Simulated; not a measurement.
# Co2CrGa, a composed functional: a self-consistent calculation at fixed positions

Program: an electronic-structure code (development build), plane waves with its own PAW datasets. The cell is strained, with displaced atoms. It was generated, and needn't be a real material.

## Input

Lengths are in Å, energies in eV and positions fractional. Keys for the starting density, mixing and convergence are left out.

```yaml
crystal:
  lattice:
    - [-0.037781, 2.973297, 3.052949]
    - [2.90568, 0.093601, 2.921567]
    - [2.887793, 2.824027, 0.111489]
  atoms:
    - { symbol: Co, position: [0.269185, 0.323642, 0.239127] }
    - { symbol: Co, position: [0.776217, 0.784878, 0.798758] }
    - { symbol: Cr, position: [0.032553, 0.98561, 0.96913] }
    - { symbol: Ga, position: [0.491316, 0.489273, 0.514315] }
kpoints:
  mp_grid: { grid: [5, 6, 6], shift: [0.0, 0.5, 0.5] }
magnetization:
  spin_polarized: false
scf:
  occupations: { method: fermi_dirac }
  lower_state_search: "off"
hamiltonian:
  pseudopotentials: { kind: paw }
  xc:
    exchange: { pbe: { weight: 1.0, kappa: 0.471, mu: 0.1981 } }
    correlation: { pbe: { weight: 1.0, beta: 0.068 } }
basis:
  ecutwfc: 420
```

## Result

- Free energy: -17357.2749 eV per cell, -4339.3187 eV per atom (its zero depends on the PAW datasets)
- Energy extrapolated to zero smearing: -17357.1674 eV per cell
- Valence electrons: 61
- k-points at the start of the run: 90
- Spin: not polarised

Electrons near each atom are the smooth valence density's integral over a sphere (radii in Å: Co 1.39, Cr 1.40, Ga 1.40). The spheres may overlap, only waves up to 11 Å⁻¹ are summed, and the values aren't ionic charges.

| Atom | Electrons |
|---|---|
| Co 1 | 17.09 |
| Co 2 | 17.06 |
| Cr 3 | 13.80 |
| Ga 4 | 12.57 |

Long-wave Fourier components of the smooth valence density, as the integral over the cell of the density times exp(-iG·r), in electrons:

| h k l | d, Å | Re | Im |
|---|---|---|---|
| 1 0 0 | 3.470 | 0.82 | -2.70 |
| 1 1 1 | 3.410 | -1.54 | 1.85 |
| 0 1 0 | 3.265 | -2.67 | 1.34 |
| 0 0 1 | 3.237 | 5.09 | 2.18 |
| 1 1 0 | 2.924 | -3.88 | 11.6 |
| 0 1 1 | 2.915 | -4.47 | 13.5 |
| 1 0 1 | 2.844 | -5.33 | 5.84 |
| 2 1 1 | 2.130 | 28.9 | -13.8 |
| 1 0 -1 | 2.070 | 32.6 | -2.07 |
| 1 2 1 | 2.059 | 25.1 | -14.0 |
| 1 -1 0 | 2.055 | 32.5 | 1.77 |
| 1 1 2 | 2.017 | 27.1 | -10.8 |
| 0 1 -1 | 1.958 | 30.4 | -3.53 |
| 2 1 0 | 1.807 | 0.36 | -3.73 |

This state isn't known to be the ground state. Spin polarisation was switched off, and a magnetic state may lie much lower.
